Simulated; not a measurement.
# W4N8, PBEsol with spin-orbit coupling: a self-consistent calculation at fixed positions

Program: an electronic-structure code (development build), plane waves with its own PAW datasets. The cell is a known structure type with other elements put in, at an estimated volume. It was generated, and needn't be a real material.

## Input

Lengths are in Å, energies in eV and positions fractional. Keys for the starting density, mixing and convergence are left out.

```yaml
crystal:
  lattice:
    - [2.655563, 0.0, 4.814933]
    - [0.0, 4.841559, 0.0]
    - [-5.511961, 0.0, 0.0]
  atoms:
    - { symbol: W, position: [0.0147, 0.9912, 0.7838] }
    - { symbol: W, position: [0.4853, 0.4912, 0.7162] }
    - { symbol: W, position: [0.9853, 0.0088, 0.2162] }
    - { symbol: W, position: [0.5147, 0.5088, 0.2838] }
    - { symbol: "N", position: [0.2345, 0.2212, 0.1207] }
    - { symbol: "N", position: [0.2655, 0.7212, 0.3793] }
    - { symbol: "N", position: [0.7655, 0.7788, 0.8793] }
    - { symbol: "N", position: [0.7345, 0.2788, 0.6207] }
    - { symbol: "N", position: [0.2985, 0.6981, 0.9084] }
    - { symbol: "N", position: [0.2015, 0.1981, 0.5916] }
    - { symbol: "N", position: [0.7015, 0.3019, 0.0916] }
    - { symbol: "N", position: [0.7985, 0.8019, 0.4084] }
kpoints:
  mp_grid: { grid: [4, 4, 4], shift: [0.5, 0.5, 0.5] }
magnetization:
  noncollinear: true
  spin_orbit: true
scf:
  occupations: { method: cold, width: 0.0509 }
hamiltonian:
  pseudopotentials: { kind: paw_fr }
  xc: pbesol
basis:
  ecutwfc: 420
```

## Result

- Free energy: -44148.8612 eV per cell, -3679.0718 eV per atom (its zero depends on the PAW datasets)
- Energy extrapolated to zero smearing: -44148.8618 eV per cell
- Valence electrons: 96
- k-points at the start of the run: 16
- Spin: spinor wavefunctions, with every site's spin moment under 0.01 μB

Electrons near each atom are the smooth valence density's integral over a sphere (radii in Å: W 1.40, N 1.02). The spheres may overlap, only waves up to 11 Å⁻¹ are summed, and the values aren't ionic charges.

| Atom | Electrons |
|---|---|
| W 1 | 13.47 |
| W 2 | 13.47 |
| W 3 | 13.47 |
| W 4 | 13.47 |
| N 5 | 5.08 |
| N 6 | 5.08 |
| N 7 | 5.08 |
| N 8 | 5.08 |
| N 9 | 4.98 |
| N 10 | 4.98 |
| N 11 | 4.98 |
| N 12 | 4.98 |

Long-wave Fourier components of the smooth valence density, as its integral over the cell times exp(-iG·r), in electrons:

| h k l | d, Å | Re | Im |
|---|---|---|---|
| 1 0 -1 | 4.741 | 4.75 | 0.00 |
| 0 1 1 | 3.418 | 5.00 | 0.00 |
| 0 1 -1 | 3.418 | 5.00 | 0.00 |
| 1 1 0 | 3.414 | 34.3 | 0.00 |
| 1 -1 0 | 3.414 | 34.3 | 0.00 |
| 1 1 -1 | 3.387 | 1.19 | 0.00 |
| 1 -1 -1 | 3.387 | -1.19 | 0.00 |
| 1 0 1 | 2.799 | 3.69 | 0.00 |
| 1 1 1 | 2.423 | 0.26 | 0.00 |
| 1 -1 1 | 2.423 | -0.26 | 0.00 |
| 0 2 0 | 2.421 | 2.86 | 0.00 |
| 0 0 2 | 2.413 | -14.7 | 0.00 |
| 2 0 0 | 2.408 | 1.81 | 0.00 |
| 1 1 -2 | 2.395 | -14.8 | 0.00 |

This state isn't known to be the ground state.
